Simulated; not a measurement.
# HgO2Rb2, PBE with spin-orbit coupling: a self-consistent calculation at fixed positions

Program: an electronic-structure code (development build), plane waves with its own PAW datasets. The cell matches entry 1540109 of the Crystallography Open Database, at 1.038 times its volume per atom.

## Input

Lengths are in Å, energies in eV and positions fractional. Keys for the starting density, mixing and convergence are left out.

```yaml
crystal:
  lattice:
    - [0.0, 4.190976, 0.0]
    - [4.190976, 0.0, 0.0]
    - [2.095488, 2.095488, -7.208903]
  atoms:
    - { symbol: Hg, position: [0.0, 0.0, 0.0] }
    - { symbol: O, position: [0.1387, 0.1387, 0.7226] }
    - { symbol: O, position: [0.8613, 0.8613, 0.2774] }
    - { symbol: Rb, position: [0.333, 0.333, 0.334] }
    - { symbol: Rb, position: [0.667, 0.667, 0.666] }
kpoints:
  mp_grid: { grid: [5, 5, 3], shift: [0.5, 0.5, 0.5] }
magnetization:
  noncollinear: true
  spin_orbit: true
scf:
  occupations: { method: fermi_dirac }
hamiltonian:
  pseudopotentials: { kind: paw_fr }
  xc: pbe
basis:
  ecutwfc: 420
```

## Result

- Free energy: -21524.9897 eV per cell, -4304.9979 eV per atom (its zero depends on the PAW datasets)
- Energy extrapolated to zero smearing: -21524.9897 eV per cell
- Valence electrons: 50
- k-points at the start of the run: 24
- Spin: spinor wavefunctions, with every site's spin moment under 0.01 μB

Electrons near each atom are the smooth valence density's integral over a sphere (radii in Å: Hg 1.40, O 0.95, Rb 1.40). The spheres may overlap, only waves up to 11 Å⁻¹ are summed, and the values aren't ionic charges.

| Atom | Electrons |
|---|---|
| Hg 1 | 18.81 |
| O 2 | 5.55 |
| O 3 | 5.55 |
| Rb 4 | 7.48 |
| Rb 5 | 7.48 |

Long-wave Fourier components of the smooth valence density, as its integral over the cell times exp(-iG·r), in electrons:

| h k l | d, Å | Re | Im |
|---|---|---|---|
| 0 0 1 | 7.209 | 8.45 | 0.00 |
| 0 1 0 | 4.024 | 16.3 | 0.00 |
| 0 1 1 | 4.024 | 16.3 | 0.00 |
| 1 0 0 | 4.024 | 16.3 | 0.00 |
| 1 0 1 | 4.024 | 16.3 | 0.00 |
| 0 0 2 | 3.604 | -0.61 | 0.00 |
| 0 1 2 | 3.159 | 13.8 | 0.00 |
| 0 1 -1 | 3.159 | 13.8 | 0.00 |
| 1 0 2 | 3.159 | 13.8 | 0.00 |
| 1 0 -1 | 3.159 | 13.8 | 0.00 |
| 1 1 1 | 2.963 | 29.4 | 0.00 |
| 1 -1 0 | 2.963 | 29.4 | 0.00 |
| 1 1 0 | 2.741 | 6.25 | 0.00 |
| 1 1 2 | 2.741 | 6.25 | 0.00 |

This state isn't known to be the ground state.
